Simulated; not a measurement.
# K2F6RhNa, r2SCAN: a self-consistent calculation at fixed positions

Program: an electronic-structure code (development build), plane waves with its own PAW datasets. The cell is disordered. It was generated, and needn't be a real material.

## Input

Lengths are in Å, energies in eV and positions fractional. Keys for the starting density, mixing and convergence are left out.

```yaml
crystal:
  lattice:
    - [4.481969, 0.186134, -0.982572]
    - [-1.101755, 6.508739, -0.124562]
    - [0.404982, 0.79757, 5.483784]
  atoms:
    - { symbol: K, position: [0.771957, 0.131661, 0.504197] }
    - { symbol: K, position: [0.787639, 0.473226, 0.962763] }
    - { symbol: F, position: [0.913893, 0.951533, 0.158601] }
    - { symbol: F, position: [0.646526, 0.023526, 0.949075] }
    - { symbol: F, position: [0.327704, 0.305155, 0.596404] }
    - { symbol: F, position: [0.267509, 0.867784, 0.551199] }
    - { symbol: F, position: [0.233303, 0.305276, 0.295735] }
    - { symbol: F, position: [0.580459, 0.754368, 0.645136] }
    - { symbol: Rh, position: [0.235473, 0.155078, 0.961531] }
    - { symbol: Na, position: [0.371688, 0.758974, 0.184285] }
kpoints:
  mp_grid: { grid: [4, 3, 4], shift: [0.5, 0.5, 0.5] }
magnetization:
  spin_polarized: false
scf:
  occupations: { method: fermi_dirac }
  lower_state_search: "off"
hamiltonian:
  pseudopotentials: { kind: paw }
  xc: r2scan
basis:
  ecutwfc: 500
```

## Result

- Free energy: -15841.2525 eV per cell, -1584.1253 eV per atom (its zero depends on the PAW datasets)
- Energy extrapolated to zero smearing: -15841.1360 eV per cell
- Valence electrons: 86
- k-points at the start of the run: 24
- Spin: not polarised

Electrons near each atom are the smooth valence density's integral over a sphere (radii in Å: K 1.40, F 0.96, Rh 1.40, Na 1.40). The spheres may overlap, only waves up to 11 Å⁻¹ are summed, and the values aren't ionic charges.

| Atom | Electrons |
|---|---|
| K 1 | 7.89 |
| K 2 | 7.84 |
| F 3 | 6.71 |
| F 4 | 6.70 |
| F 5 | 6.69 |
| F 6 | 6.61 |
| F 7 | 6.70 |
| F 8 | 6.64 |
| Rh 9 | 15.89 |
| Na 10 | 8.20 |

Long-wave Fourier components of the smooth valence density, as its integral over the cell times exp(-iG·r), in electrons:

| h k l | d, Å | Re | Im |
|---|---|---|---|
| 0 1 0 | 6.525 | 20.0 | -11.3 |
| 0 0 1 | 5.480 | 9.08 | -0.47 |
| 1 0 0 | 4.525 | -8.54 | -12.8 |
| 0 1 1 | 4.411 | 7.12 | -6.56 |
| 0 1 -1 | 4.011 | 1.36 | -4.70 |
| 1 -1 0 | 3.917 | 10.4 | 7.00 |
| 1 0 -1 | 3.721 | 10.3 | 8.75 |
| 1 1 0 | 3.547 | -7.86 | -9.24 |
| 1 -1 -1 | 3.467 | -1.27 | -8.22 |
| 1 0 1 | 3.296 | -0.63 | -4.62 |
| 0 2 0 | 3.263 | -11.3 | 1.62 |
| 1 1 -1 | 3.039 | -12.9 | 1.48 |
| 1 -1 1 | 2.965 | 10.0 | -7.55 |
| 0 2 1 | 2.930 | 19.5 | -10.1 |

This state isn't known to be the ground state.
